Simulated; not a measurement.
# Zn4As6Br2, LDA with spin-orbit coupling: a self-consistent calculation at fixed positions

Program: an electronic-structure code (development build), plane waves with its own PAW datasets. The cell is a known structure type with other elements put in, then strained and with its atoms displaced. It was generated, and needn't be a real material.

## Input

Lengths are in Å, energies in eV and positions fractional. Keys for the starting density, mixing and convergence are left out.

```yaml
crystal:
  lattice:
    - [3.882016, 4.343771, -0.045975]
    - [3.846169, -4.312199, -0.081235]
    - [1.579906, -0.023391, -7.688392]
  atoms:
    - { symbol: Zn, position: [0.142103, 0.870249, 0.981349] }
    - { symbol: Zn, position: [0.833008, 0.174165, 0.482394] }
    - { symbol: Zn, position: [0.650951, 0.373512, 0.921626] }
    - { symbol: Zn, position: [0.419002, 0.660274, 0.385363] }
    - { symbol: As, position: [0.196616, 0.090515, 0.66589] }
    - { symbol: As, position: [0.079163, 0.158896, 0.18939] }
    - { symbol: As, position: [0.054237, 0.448102, 0.951093] }
    - { symbol: As, position: [0.466451, 0.036228, 0.461415] }
    - { symbol: As, position: [0.399967, 0.307861, 0.245601] }
    - { symbol: As, position: [0.290983, 0.403061, 0.750883] }
    - { symbol: Br, position: [0.629127, 0.842279, 0.950709] }
    - { symbol: Br, position: [0.866929, 0.625956, 0.466087] }
kpoints:
  mp_grid: { grid: [3, 3, 3], shift: [0.5, 0.0, 0.5] }
magnetization:
  noncollinear: true
  spin_orbit: true
scf:
  occupations: { method: fermi_dirac, width: 0.1405 }
hamiltonian:
  pseudopotentials: { kind: paw_fr }
  xc: lda
basis:
  ecutwfc: 420
```

## Result

- Free energy: -47014.6321 eV per cell, -3917.8860 eV per atom (its zero depends on the PAW datasets)
- Energy extrapolated to zero smearing: -47014.6249 eV per cell
- Valence electrons: 152
- k-points at the start of the run: 14
- Spin: spinor wavefunctions, with every site's spin moment under 0.01 μB

Electrons near each atom are the smooth valence density's integral over a sphere (radii in Å: Zn 1.40, As 1.40, Br 1.40). The spheres may overlap, only waves up to 11 Å⁻¹ are summed, and the values aren't ionic charges.

| Atom | Electrons |
|---|---|
| Zn 1 | 11.17 |
| Zn 2 | 11.33 |
| Zn 3 | 11.15 |
| Zn 4 | 11.18 |
| As 5 | 14.71 |
| As 6 | 14.52 |
| As 7 | 14.72 |
| As 8 | 14.68 |
| As 9 | 14.60 |
| As 10 | 14.92 |
| Br 11 | 6.01 |
| Br 12 | 6.04 |

Long-wave Fourier components of the smooth valence density, as its integral over the cell times exp(-iG·r), in electrons:

| h k l | d, Å | Re | Im |
|---|---|---|---|
| 0 0 1 | 7.661 | -0.31 | -1.41 |
| 1 0 0 | 5.715 | -2.16 | -33.9 |
| 0 1 0 | 5.660 | 1.26 | -36.9 |
| 1 0 1 | 4.976 | 25.8 | 4.55 |
| 0 1 1 | 4.970 | -21.6 | -5.49 |
| 1 -1 0 | 4.328 | 12.6 | 0.43 |
| 1 0 -1 | 4.266 | 16.2 | -11.6 |
| 0 1 -1 | 4.225 | -18.3 | 9.12 |
| 0 0 2 | 3.831 | 14.3 | 19.0 |
| 1 -1 -1 | 3.781 | -1.10 | -4.74 |
| 1 1 0 | 3.772 | -3.18 | -8.28 |
| 1 -1 1 | 3.755 | 8.28 | -10.9 |
| 1 1 1 | 3.720 | 1.09 | -3.04 |
| 0 1 2 | 3.454 | -3.27 | 1.10 |

This state isn't known to be the ground state.
